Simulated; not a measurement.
# HfNi2Sn, a composed functional: a self-consistent calculation at fixed positions

Program: an electronic-structure code (development build), plane waves with its own PAW datasets. The cell matches entry 1523151 of the Crystallography Open Database, at 0.993 times its volume per atom.

## Input

Lengths are in Å, energies in eV and positions fractional. Keys for the starting density, mixing and convergence are left out.

```yaml
crystal:
  lattice:
    - [0.0, 3.112802, 3.112802]
    - [3.112802, 0.0, 3.112802]
    - [3.112802, 3.112802, 0.0]
  atoms:
    - { symbol: Hf, position: [0.5, 0.5, 0.5] }
    - { symbol: Ni, position: [0.25, 0.25, 0.25] }
    - { symbol: Ni, position: [0.75, 0.75, 0.75] }
    - { symbol: Sn, position: [0.0, 0.0, 0.0] }
kpoints:
  mp_grid: { grid: [5, 5, 5], shift: [0.0, 0.0, 0.0] }
magnetization:
  spin_polarized: false
scf:
  occupations: { method: methfessel_paxton, width: 0.0388 }
  lower_state_search: "off"
hamiltonian:
  pseudopotentials: { kind: paw }
  xc: { exchange: rpw86, correlation: lda }
basis:
  ecutwfc: 420
```

## Result

- Free energy: -33802.6657 eV per cell, -8450.6664 eV per atom (its zero depends on the PAW datasets)
- Energy extrapolated to zero smearing: -33802.6655 eV per cell
- Valence electrons: 76
- k-points at the start of the run: 10
- Spin: not polarised

Electrons near each atom are the smooth valence density's integral over a sphere (radii in Å: Hf 1.40, Ni 1.38, Sn 1.40). The spheres may overlap, only waves up to 11 Å⁻¹ are summed, and the values aren't ionic charges.

| Atom | Electrons |
|---|---|
| Hf 1 | 24.04 |
| Ni 2 | 17.93 |
| Ni 3 | 17.93 |
| Sn 4 | 12.47 |

Long-wave Fourier components of the smooth valence density, as its integral over the cell times exp(-iG·r), in electrons:

| h k l | d, Å | Re | Im |
|---|---|---|---|
| 0 0 1 | 3.594 | -9.93 | 0.00 |
| 0 1 0 | 3.594 | -9.93 | 0.00 |
| 1 0 0 | 3.594 | -9.93 | 0.00 |
| 1 1 1 | 3.594 | -9.93 | 0.00 |
| 0 1 1 | 3.113 | -1.64 | 0.00 |
| 1 0 1 | 3.113 | -1.64 | 0.00 |
| 1 1 0 | 3.113 | -1.64 | 0.00 |
| 1 2 1 | 2.201 | 42.0 | 0.00 |
| 2 1 1 | 2.201 | 42.0 | 0.00 |
| 0 1 -1 | 2.201 | 42.0 | 0.00 |
| 1 0 -1 | 2.201 | 42.0 | 0.00 |
| 1 1 2 | 2.201 | 42.0 | 0.00 |
| 1 -1 0 | 2.201 | 42.0 | 0.00 |
| 0 1 2 | 1.877 | -6.43 | 0.00 |

This state isn't known to be the ground state.
